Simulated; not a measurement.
# F2Se2LaHo, PBEsol +U with spin-orbit coupling: a self-consistent calculation at fixed positions

Program: an electronic-structure code (development build), plane waves with its own PAW datasets. The cell is a crystal's, with a point defect. It was generated, and needn't be a real material.

## Input

Lengths are in Å, energies in eV and positions fractional. Keys for the starting density, mixing and convergence are left out.

```yaml
crystal:
  lattice:
    - [3.778985, 0.023383, 0.031878]
    - [0.023383, 3.752144, 0.040016]
    - [0.05774, 0.072481, 6.976335]
  atoms:
    - { symbol: F, position: [0.732163, 0.232723, 0.001377] }
    - { symbol: F, position: [0.284805, 0.704561, 0.99451] }
    - { symbol: Se, position: [0.217907, 0.249707, 0.659073] }
    - { symbol: Se, position: [0.723575, 0.761134, 0.352605] }
    - { symbol: La, position: [0.230427, 0.272103, 0.237674] }
    - { symbol: Ho, position: [0.752476, 0.748677, 0.782799], spin: 4, spin_axis: [0.00828, 0.01039, 0.99991] }
kpoints:
  mp_grid: { grid: [5, 5, 3], shift: [0.0, 0.5, 0.0] }
magnetization:
  noncollinear: true
  spin_orbit: true
scf:
  occupations: { method: fermi_dirac }
hamiltonian:
  pseudopotentials: { kind: paw_fr }
  xc: pbesol
  hubbard:
    projectors: all-electron-ortho-atomic
    sites: [{ species: Ho, l: f, u_eff: 2.68 }]
basis:
  ecutwfc: 420
```

## Result

- Free energy: -29847.0282 eV per cell, -4974.5047 eV per atom (its zero depends on the PAW datasets)
- Energy extrapolated to zero smearing: -29847.0185 eV per cell
- Valence electrons: 78
- k-points at the start of the run: 75
- Spin: spinor wavefunctions
- Total spin moment of the cell: about (3.0, 0.3, -2.2) μB

Electrons near each atom are the smooth valence density's integral over a sphere (radii in Å: F 0.96, Se 1.40, La 1.40, Ho 1.40). The spheres may overlap, only waves up to 11 Å⁻¹ are summed, and the values aren't ionic charges. The spin moments are the program's own, under a smooth weight round each atom that overlaps its neighbours', so an atom can show some of a neighbour's spin and they needn't add up to the total.

| Atom | Electrons | Spin moment (x, y, z), μB |
|---|---|---|
| F 1 | 6.73 | 0.02, 0.00, -0.02 |
| F 2 | 6.74 | 0.03, 0.00, -0.02 |
| Se 3 | 15.31 | 0.02, 0.00, -0.01 |
| Se 4 | 15.38 | 0.01, 0.00, 0.00 |
| La 5 | 8.42 | 0.00, 0.00, 0.00 |
| Ho 6 | 18.86 | 2.90, 0.24, -2.08 |

Eigenvalues of the Hubbard occupation matrices (spin and orbital together):

- Ho 6 4f: 0.02 0.03 0.04 0.06 1.00 1.00 1.00 1.00 1.00 1.00 1.00 1.00 1.00 1.00

Long-wave Fourier components of the smooth valence density, as its integral over the cell times exp(-iG·r), in electrons:

| h k l | d, Å | Re | Im |
|---|---|---|---|
| 0 0 1 | 6.974 | 0.98 | 10.5 |
| 1 0 0 | 3.778 | -0.60 | 9.96 |
| 0 1 0 | 3.751 | -1.04 | 9.52 |
| 0 0 2 | 3.487 | -15.3 | 6.05 |
| 1 0 1 | 3.345 | -1.59 | 5.08 |
| 0 1 1 | 3.333 | -1.38 | 1.52 |
| 1 0 -1 | 3.299 | -2.32 | -1.20 |
| 0 1 -1 | 3.275 | -1.82 | 1.82 |
| 1 1 0 | 2.678 | -25.5 | -1.43 |
| 1 -1 0 | 2.646 | 25.3 | 7.31 |
| 1 0 2 | 2.584 | -25.5 | -10.1 |
| 0 1 2 | 2.581 | -24.6 | -6.32 |
| 1 0 -2 | 2.542 | 20.1 | -3.25 |
| 0 1 -2 | 2.528 | 23.0 | -7.40 |

This state isn't known to be the ground state. An open f shell has many self-consistent states, and a run often ends in a higher one.
